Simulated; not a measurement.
# LuSrS2, a composed functional: a self-consistent calculation at fixed positions

Program: an electronic-structure code (development build), plane waves with its own PAW datasets. The cell is a known structure type with other elements put in, at an estimated volume. It was generated, and needn't be a real material.

## Input

Lengths are in Å, energies in eV and positions fractional. Keys for the starting density, mixing and convergence are left out.

```yaml
crystal:
  lattice:
    - [3.883976, 0.0, 0.0]
    - [-1.941988, 3.363628, 0.0]
    - [-1.941988, 1.121209, 7.170288]
  atoms:
    - { symbol: Lu, position: [0.5, 0.5, 0.5] }
    - { symbol: Sr, position: [0.0, 0.0, 0.0] }
    - { symbol: S, position: [0.23369, 0.76631, 0.70107] }
    - { symbol: S, position: [0.76631, 0.23369, 0.29893] }
kpoints:
  mp_grid: { grid: [5, 5, 3], shift: [0.5, 0.5, 0.0] }
magnetization:
  spin_polarized: false
scf:
  occupations: { method: fermi_dirac }
  lower_state_search: "off"
hamiltonian:
  pseudopotentials: { kind: paw }
  xc:
    exchange: { pbe: { weight: 1.0, kappa: 1.038, mu: 0.1976 } }
    correlation: pbe
basis:
  ecutwfc: 420
```

## Result

- Free energy: -20046.2335 eV per cell, -5011.5584 eV per atom (its zero depends on the PAW datasets)
- Energy extrapolated to zero smearing: -20046.2065 eV per cell
- Valence electrons: 47
- k-points at the start of the run: 24
- Spin: not polarised

Electrons near each atom are the smooth valence density's integral over a sphere (radii in Å: Lu 1.40, Sr 1.40, S 1.32). The spheres may overlap, only waves up to 11 Å⁻¹ are summed, and the values aren't ionic charges.

| Atom | Electrons |
|---|---|
| Lu 1 | 22.96 |
| Sr 2 | 8.07 |
| S 3 | 5.46 |
| S 4 | 5.46 |

Long-wave Fourier components of the smooth valence density, as its integral over the cell times exp(-iG·r), in electrons:

| h k l | d, Å | Re | Im |
|---|---|---|---|
| 0 0 1 | 7.170 | -17.8 | 0.00 |
| 0 0 2 | 3.585 | 18.7 | 0.00 |
| 0 1 0 | 3.323 | -12.3 | 0.00 |
| 1 0 0 | 3.323 | -12.3 | 0.00 |
| 1 -1 -1 | 3.323 | -12.3 | 0.00 |
| 0 1 1 | 3.210 | 17.0 | 0.00 |
| 1 -1 0 | 3.210 | 17.0 | 0.00 |
| 1 0 -1 | 3.210 | 17.0 | 0.00 |
| 0 1 -1 | 2.852 | 25.5 | 0.00 |
| 1 0 1 | 2.852 | 25.5 | 0.00 |
| 1 -1 -2 | 2.852 | 25.5 | 0.00 |
| 0 1 2 | 2.650 | -9.93 | 0.00 |
| 1 0 -2 | 2.650 | -9.93 | 0.00 |
| 1 -1 1 | 2.650 | -9.92 | 0.00 |

This state isn't known to be the ground state.
